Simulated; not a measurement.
# Se3Zr, PBE0: a self-consistent calculation at fixed positions

Program: an electronic-structure code (development build), plane waves with its own PAW datasets. The cell is a known structure type with other elements put in, then strained and with its atoms displaced. It was generated, and needn't be a real material.

## Input

Lengths are in Å, energies in eV and positions fractional. Keys for the starting density, mixing and convergence are left out.

```yaml
crystal:
  lattice:
    - [4.487407, -0.018974, -0.123562]
    - [-0.018974, 4.463843, 0.1438]
    - [-0.123562, 0.1438, 4.402972]
  atoms:
    - { symbol: Se, position: [0.963408, 0.527659, 0.51626] }
    - { symbol: Se, position: [0.54494, 0.983765, 0.522239] }
    - { symbol: Se, position: [0.47505, 0.51382, 0.000595] }
    - { symbol: Zr, position: [0.004525, 0.99909, 0.006101] }
kpoints:
  mp_grid: { grid: [2, 2, 3], shift: [0, 0, 0] }
magnetization:
  spin_polarized: false
scf:
  occupations: { method: fermi_dirac }
hamiltonian:
  pseudopotentials: { kind: paw }
  xc: pbe0
basis:
  ecutwfc: 420
```

## Result

The hybrid ran on the mesh above. Its free energy and density were then corrected to a 4×4×4 mesh, by adding the change that a PBE run showed between the two meshes.

- Free energy: -20597.2135 eV per cell, -5149.3034 eV per atom (its zero depends on the PAW datasets)
- Valence electrons: 60
- k-points at the start of the run: 8
- Spin: not polarised

Electrons near each atom are the smooth valence density's integral over a sphere (radii in Å: Se 1.40, Zr 1.40). The spheres may overlap, only waves up to 11 Å⁻¹ are summed, and the values aren't ionic charges.

| Atom | Electrons |
|---|---|
| Se 1 | 14.90 |
| Se 2 | 14.90 |
| Se 3 | 14.88 |
| Zr 4 | 9.61 |

Long-wave Fourier components of the smooth valence density, as its integral over the cell times exp(-iG·r), in electrons:

| h k l | d, Å | Re | Im |
|---|---|---|---|
| 1 0 0 | 4.482 | -4.70 | 4.38 |
| 0 1 0 | 4.457 | -4.87 | 4.84 |
| 0 0 1 | 4.391 | -4.84 | 2.82 |
| 0 1 1 | 3.234 | -5.50 | -1.79 |
| 1 0 -1 | 3.227 | -4.46 | -7.10 |
| 1 -1 0 | 3.170 | -3.77 | 2.31 |
| 1 1 0 | 3.151 | -4.93 | 2.15 |
| 1 0 1 | 3.054 | -5.95 | -7.96 |
| 0 1 -1 | 3.032 | -4.86 | -2.24 |
| 1 -1 -1 | 2.680 | 33.2 | 4.87 |
| 1 1 1 | 2.568 | 33.3 | -3.11 |
| 1 1 -1 | 2.552 | 33.5 | 1.92 |
| 1 -1 1 | 2.472 | 30.8 | -0.01 |
| 2 0 0 | 2.241 | 27.1 | 1.67 |

This state isn't known to be the ground state.
